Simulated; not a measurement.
# ScCo4, a composed functional: a self-consistent calculation at fixed positions

Program: an electronic-structure code (development build), plane waves with its own PAW datasets. The cell is a crystal's, with a point defect. It was generated, and needn't be a real material.

## Input

Lengths are in Å, energies in eV and positions fractional. Keys for the starting density, mixing and convergence are left out.

```yaml
crystal:
  lattice:
    - [-0.040294, 3.392867, 3.610275]
    - [3.437009, -0.002717, 3.572698]
    - [3.416007, 3.334288, 0.018285]
  atoms:
    - { symbol: Sc, position: [0.006267, 0.980624, 0.011556] }
    - { symbol: Co, position: [0.605615, 0.644945, 0.649813] }
    - { symbol: Co, position: [0.096649, 0.6233, 0.684128] }
    - { symbol: Co, position: [0.602241, 0.630722, 0.164978] }
    - { symbol: Co, position: [0.631059, 0.182097, 0.605909] }
kpoints:
  mp_grid: { grid: [5, 5, 5], shift: [0.0, 0.0, 0.0] }
magnetization:
  spin_polarized: false
scf:
  occupations: { method: fermi_dirac }
  lower_state_search: "off"
hamiltonian:
  pseudopotentials: { kind: paw }
  xc: { exchange: r2scan, correlation: pbesol }
basis:
  ecutwfc: 500
```

## Result

- Free energy: -22683.2166 eV per cell, -4536.6433 eV per atom (its zero depends on the PAW datasets)
- Energy extrapolated to zero smearing: -22683.0495 eV per cell
- Valence electrons: 79
- k-points at the start of the run: 63
- Spin: not polarised

Electrons near each atom are the smooth valence density's integral over a sphere (radii in Å: Sc 1.40, Co 1.39). The spheres may overlap, only waves up to 11 Å⁻¹ are summed, and the values aren't ionic charges.

| Atom | Electrons |
|---|---|
| Sc 1 | 9.42 |
| Co 2 | 16.79 |
| Co 3 | 16.73 |
| Co 4 | 16.87 |
| Co 5 | 16.81 |

Long-wave Fourier components of the smooth valence density, as its integral over the cell times exp(-iG·r), in electrons:

| h k l | d, Å | Re | Im |
|---|---|---|---|
| 1 0 0 | 4.050 | -12.9 | 19.3 |
| 0 1 0 | 3.993 | -15.0 | 19.5 |
| 1 1 1 | 3.986 | -16.3 | -15.0 |
| 0 0 1 | 3.958 | -10.3 | 20.4 |
| 1 1 0 | 3.582 | 11.2 | -0.62 |
| 0 1 1 | 3.446 | 5.38 | 0.82 |
| 1 0 1 | 3.364 | 11.3 | -1.02 |
| 1 0 -1 | 2.490 | 7.24 | -8.76 |
| 1 2 1 | 2.477 | 7.52 | 6.62 |
| 2 1 1 | 2.472 | 4.63 | -3.20 |
| 0 1 -1 | 2.433 | 5.79 | 8.24 |
| 1 -1 0 | 2.429 | 5.30 | -1.61 |
| 1 1 2 | 2.386 | 4.62 | -0.15 |
| 2 1 0 | 2.156 | 10.5 | 22.8 |

This state isn't known to be the ground state.
